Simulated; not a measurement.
# PdSbLa, a composed functional: a self-consistent calculation at fixed positions

Program: an electronic-structure code (development build), plane waves with its own PAW datasets. The cell is a known structure type with other elements put in, at an estimated volume. It was generated, and needn't be a real material.

## Input

Lengths are in Å, energies in eV and positions fractional. Keys for the starting density, mixing and convergence are left out.

```yaml
crystal:
  lattice:
    - [0.0, 3.328483, 3.328483]
    - [3.328483, 0.0, 3.328483]
    - [3.328483, 3.328483, 0.0]
  atoms:
    - { symbol: Pd, position: [0.0, 0.0, 0.0] }
    - { symbol: Sb, position: [0.5, 0.5, 0.5] }
    - { symbol: La, position: [0.25, 0.25, 0.25] }
kpoints:
  mp_grid: { grid: [5, 5, 5], shift: [0.0, 0.0, 0.0] }
magnetization:
  spin_polarized: false
scf:
  occupations: { method: fermi_dirac }
  lower_state_search: "off"
hamiltonian:
  pseudopotentials: { kind: paw }
  xc:
    exchange: { pbe: { weight: 1.0, kappa: 0.497, mu: 0.214 } }
    correlation: lda
basis:
  ecutwfc: 420
```

## Result

- Free energy: -19839.5401 eV per cell, -6613.1800 eV per atom (its zero depends on the PAW datasets)
- Energy extrapolated to zero smearing: -19839.5094 eV per cell
- Valence electrons: 44
- k-points at the start of the run: 10
- Spin: not polarised

Electrons near each atom are the smooth valence density's integral over a sphere (radii in Å: Pd 1.40, Sb 1.40, La 1.40). The spheres may overlap, only waves up to 11 Å⁻¹ are summed, and the values aren't ionic charges.

| Atom | Electrons |
|---|---|
| Pd 1 | 17.34 |
| Sb 2 | 13.40 |
| La 3 | 8.56 |

Long-wave Fourier components of the smooth valence density, as the integral over the cell of the density times exp(-iG·r), in electrons:

| h k l | d, Å | Re | Im |
|---|---|---|---|
| 0 1 0 | 3.843 | 3.07 | -5.73 |
| 1 0 0 | 3.843 | 3.07 | -5.73 |
| 0 0 1 | 3.843 | 3.07 | -5.73 |
| 1 1 1 | 3.843 | 3.07 | 5.73 |
| 1 1 0 | 3.329 | 17.5 | 0.00 |
| 0 1 1 | 3.329 | 17.5 | 0.00 |
| 1 0 1 | 3.329 | 17.5 | 0.00 |
| 1 -1 0 | 2.354 | 18.7 | 0.00 |
| 1 2 1 | 2.354 | 18.7 | 0.00 |
| 2 1 1 | 2.354 | 18.7 | 0.00 |
| 0 1 -1 | 2.354 | 18.7 | 0.00 |
| 1 0 -1 | 2.354 | 18.7 | 0.00 |
| 1 1 2 | 2.354 | 18.7 | 0.00 |
| 0 2 1 | 2.007 | 1.63 | 1.40 |

This state isn't known to be the ground state.
